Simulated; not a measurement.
# Ga4Ti2Er, LDA: a self-consistent calculation at fixed positions

Program: an electronic-structure code (development build), plane waves with its own PAW datasets. The cell is a slab in vacuum. It was generated, and needn't be a real material.

## Input

Lengths are in Å, energies in eV and positions fractional. Keys for the starting density, mixing and convergence are left out.

```yaml
crystal:
  lattice:
    - [5.497013, 0.0, 0.0]
    - [-1.388038, -5.332828, 0.0]
    - [0.0, 0.0, 12.565424]
  atoms:
    - { symbol: Ga, position: [0.328594, 0.277067, 0.272516], spin: 0.0 }
    - { symbol: Ga, position: [0.684959, 0.922577, 0.070857], spin: 0.0 }
    - { symbol: Ga, position: [0.091008, 0.329466, 0.071144], spin: 0.0 }
    - { symbol: Ga, position: [0.726883, 0.691637, 0.268325], spin: 0.0 }
    - { symbol: Ti, position: [0.817431, 0.201873, 0.257393], spin: 1.0 }
    - { symbol: Ti, position: [0.600092, 0.40275, 0.083437], spin: 1.0 }
    - { symbol: Er, position: [0.213955, 0.801137, 0.169621], spin: 3.0 }
kpoints:
  mp_grid: { grid: [4, 4, 1], shift: [0.0, 0.0, 0.0] }
magnetization:
  spin_polarized: true
scf:
  occupations: { method: fermi_dirac }
hamiltonian:
  pseudopotentials: { kind: paw }
  xc: lda
basis:
  ecutwfc: 420
```

## Result

- Free energy: -31588.7192 eV per cell, -4512.6742 eV per atom (its zero depends on the PAW datasets)
- Energy extrapolated to zero smearing: -31588.4085 eV per cell
- Valence electrons: 98
- k-points at the start of the run: 10
- Spin: collinear
- Total spin moment of the cell: about 4.2 μB

Electrons near each atom are the smooth valence density's integral over a sphere (radii in Å: Ga 1.40, Ti 1.40, Er 1.40). The spheres may overlap, only waves up to 11 Å⁻¹ are summed, and the values aren't ionic charges. The spin moments are the program's own, from other spheres that don't overlap.

| Atom | Electrons | Spin moment, μB |
|---|---|---|
| Ga 1 | 12.01 | 0.01 |
| Ga 2 | 12.03 | 0.01 |
| Ga 3 | 12.04 | 0.01 |
| Ga 4 | 12.03 | 0.01 |
| Ti 5 | 10.70 | 0.60 |
| Ti 6 | 10.69 | 0.61 |
| Er 7 | 19.95 | 2.45 |

Long-wave Fourier components of the smooth valence density, as its integral over the cell times exp(-iG·r), in electrons:

| h k l | d, Å | Re | Im |
|---|---|---|---|
| 0 0 1 | 12.565 | 39.4 | -72.1 |
| 0 0 2 | 6.283 | -23.7 | -37.2 |
| 0 1 0 | 5.333 | -0.61 | -2.56 |
| 1 0 0 | 5.320 | -1.72 | 2.05 |
| 0 1 1 | 4.909 | 1.28 | 0.18 |
| 0 1 -1 | 4.909 | -0.02 | 0.27 |
| 1 0 1 | 4.899 | -0.45 | 0.89 |
| 1 0 -1 | 4.899 | 1.33 | -1.25 |
| 1 -1 0 | 4.354 | 3.40 | 3.93 |
| 0 0 3 | 4.189 | -3.62 | -0.09 |
| 1 -1 1 | 4.114 | -8.31 | 5.15 |
| 1 -1 -1 | 4.114 | -2.78 | 10.7 |
| 0 1 2 | 4.066 | 6.06 | -7.37 |
| 0 1 -2 | 4.066 | -8.18 | -2.29 |

This state isn't known to be the ground state. An open f shell has many self-consistent states, and a run often ends in a higher one.
